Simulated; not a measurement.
# Si4K4, a composed functional: a self-consistent calculation at fixed positions

Program: an electronic-structure code (development build), plane waves with its own PAW datasets. The cell is a known structure type with other elements put in, at an estimated volume. It was generated, and needn't be a real material.

## Input

Lengths are in Å, energies in eV and positions fractional. Keys for the starting density, mixing and convergence are left out.

```yaml
crystal:
  lattice:
    - [7.131416, 0.0, 0.0]
    - [0.0, 6.72277, 0.0]
    - [0.0, 0.0, 4.323933]
  atoms:
    - { symbol: Si, position: [0.583, 0.177, 0.25] }
    - { symbol: Si, position: [0.417, 0.823, 0.75] }
    - { symbol: Si, position: [0.083, 0.323, 0.75] }
    - { symbol: Si, position: [0.917, 0.677, 0.25] }
    - { symbol: K, position: [0.1922, 0.9956, 0.25] }
    - { symbol: K, position: [0.8078, 0.0044, 0.75] }
    - { symbol: K, position: [0.6922, 0.5044, 0.75] }
    - { symbol: K, position: [0.3078, 0.4956, 0.25] }
kpoints:
  mp_grid: { grid: [3, 3, 4], shift: [0.0, 0.0, 0.0] }
magnetization:
  spin_polarized: false
scf:
  occupations: { method: fermi_dirac }
  lower_state_search: "off"
hamiltonian:
  pseudopotentials: { kind: paw }
  xc: { exchange: b88, correlation: vwn5 }
basis:
  ecutwfc: 420
```

## Result

- Free energy: -8853.9538 eV per cell, -1106.7442 eV per atom (its zero depends on the PAW datasets)
- Energy extrapolated to zero smearing: -8853.8074 eV per cell
- Valence electrons: 52
- k-points at the start of the run: 12
- Spin: not polarised

Electrons near each atom are the smooth valence density's integral over a sphere (radii in Å: Si 1.40, K 1.40). The spheres may overlap, only waves up to 11 Å⁻¹ are summed, and the values aren't ionic charges.

| Atom | Electrons |
|---|---|
| Si 1 | 2.96 |
| Si 2 | 2.96 |
| Si 3 | 2.96 |
| Si 4 | 2.96 |
| K 5 | 8.02 |
| K 6 | 8.02 |
| K 7 | 8.02 |
| K 8 | 8.02 |

Long-wave Fourier components of the smooth valence density, as its integral over the cell times exp(-iG·r), in electrons:

| h k l | d, Å | Re | Im |
|---|---|---|---|
| 1 1 0 | 4.892 | 5.80 | 0.00 |
| 1 -1 0 | 4.892 | 5.80 | 0.00 |
| 1 0 1 | 3.697 | -18.6 | 0.00 |
| 1 0 -1 | 3.697 | 18.6 | 0.00 |
| 2 0 0 | 3.566 | -14.0 | 0.00 |
| 0 2 0 | 3.361 | 18.6 | 0.00 |
| 1 1 1 | 3.240 | 4.25 | 0.00 |
| 1 1 -1 | 3.240 | -4.25 | 0.00 |
| 1 -1 1 | 3.240 | -4.25 | 0.00 |
| 1 -1 -1 | 3.240 | 4.25 | 0.00 |
| 2 1 0 | 3.150 | -3.27 | 0.00 |
| 2 -1 0 | 3.150 | 3.27 | 0.00 |
| 1 2 0 | 3.041 | 2.75 | 0.00 |
| 1 -2 0 | 3.041 | -2.75 | 0.00 |

This state isn't known to be the ground state.
